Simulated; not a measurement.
# Th2Rh4, r2SCAN: a self-consistent calculation at fixed positions

Program: an electronic-structure code (development build), plane waves with its own PAW datasets. The cell is a known structure type with other elements put in, at an estimated volume. It was generated, and needn't be a real material.

## Input

Lengths are in Å, energies in eV and positions fractional. Keys for the starting density, mixing and convergence are left out.

```yaml
crystal:
  lattice:
    - [0.0, 3.842313, 3.842313]
    - [3.842313, 0.0, 3.842313]
    - [3.842313, 3.842313, 0.0]
  atoms:
    - { symbol: Th, position: [0.0, 0.0, 0.0] }
    - { symbol: Th, position: [0.25, 0.25, 0.25] }
    - { symbol: Rh, position: [0.625, 0.625, 0.625] }
    - { symbol: Rh, position: [0.125, 0.625, 0.625] }
    - { symbol: Rh, position: [0.625, 0.625, 0.125] }
    - { symbol: Rh, position: [0.625, 0.125, 0.625] }
kpoints:
  mp_grid: { grid: [4, 4, 4], shift: [0.0, 0.0, 0.0] }
magnetization:
  spin_polarized: false
scf:
  occupations: { method: fermi_dirac, width: 0.0421 }
  lower_state_search: "off"
hamiltonian:
  pseudopotentials: { kind: paw }
  xc: r2scan
basis:
  ecutwfc: 500
```

## Result

- Free energy: -52154.8770 eV per cell, -8692.4795 eV per atom (its zero depends on the PAW datasets)
- Energy extrapolated to zero smearing: -52154.8609 eV per cell
- Valence electrons: 92
- k-points at the start of the run: 8
- Spin: not polarised

Electrons near each atom are the smooth valence density's integral over a sphere (radii in Å: Th 1.40, Rh 1.40). The spheres may overlap, only waves up to 11 Å⁻¹ are summed, and the values aren't ionic charges.

| Atom | Electrons |
|---|---|
| Th 1 | 8.63 |
| Th 2 | 8.63 |
| Rh 3 | 16.39 |
| Rh 4 | 16.39 |
| Rh 5 | 16.39 |
| Rh 6 | 16.39 |

Long-wave Fourier components of the smooth valence density, as the integral over the cell of the density times exp(-iG·r), in electrons:

| h k l | d, Å | Re | Im |
|---|---|---|---|
| 0 0 1 | 4.437 | -12.5 | 12.5 |
| 0 1 0 | 4.437 | -12.5 | 12.5 |
| 1 0 0 | 4.437 | -12.5 | 12.5 |
| 1 1 1 | 4.437 | -12.5 | -12.5 |
| 0 1 -1 | 2.717 | 5.92 | 0.00 |
| 1 0 -1 | 2.717 | 5.92 | 0.00 |
| 1 1 2 | 2.717 | 5.92 | 0.00 |
| 1 -1 0 | 2.717 | 5.92 | 0.00 |
| 1 2 1 | 2.717 | 5.92 | 0.00 |
| 2 1 1 | 2.717 | 5.92 | 0.00 |
| 0 1 2 | 2.317 | 13.5 | 13.5 |
| 0 2 1 | 2.317 | 13.5 | 13.5 |
| 1 0 2 | 2.317 | 13.5 | 13.5 |
| 1 1 -1 | 2.317 | 13.5 | -13.5 |

This state isn't known to be the ground state.
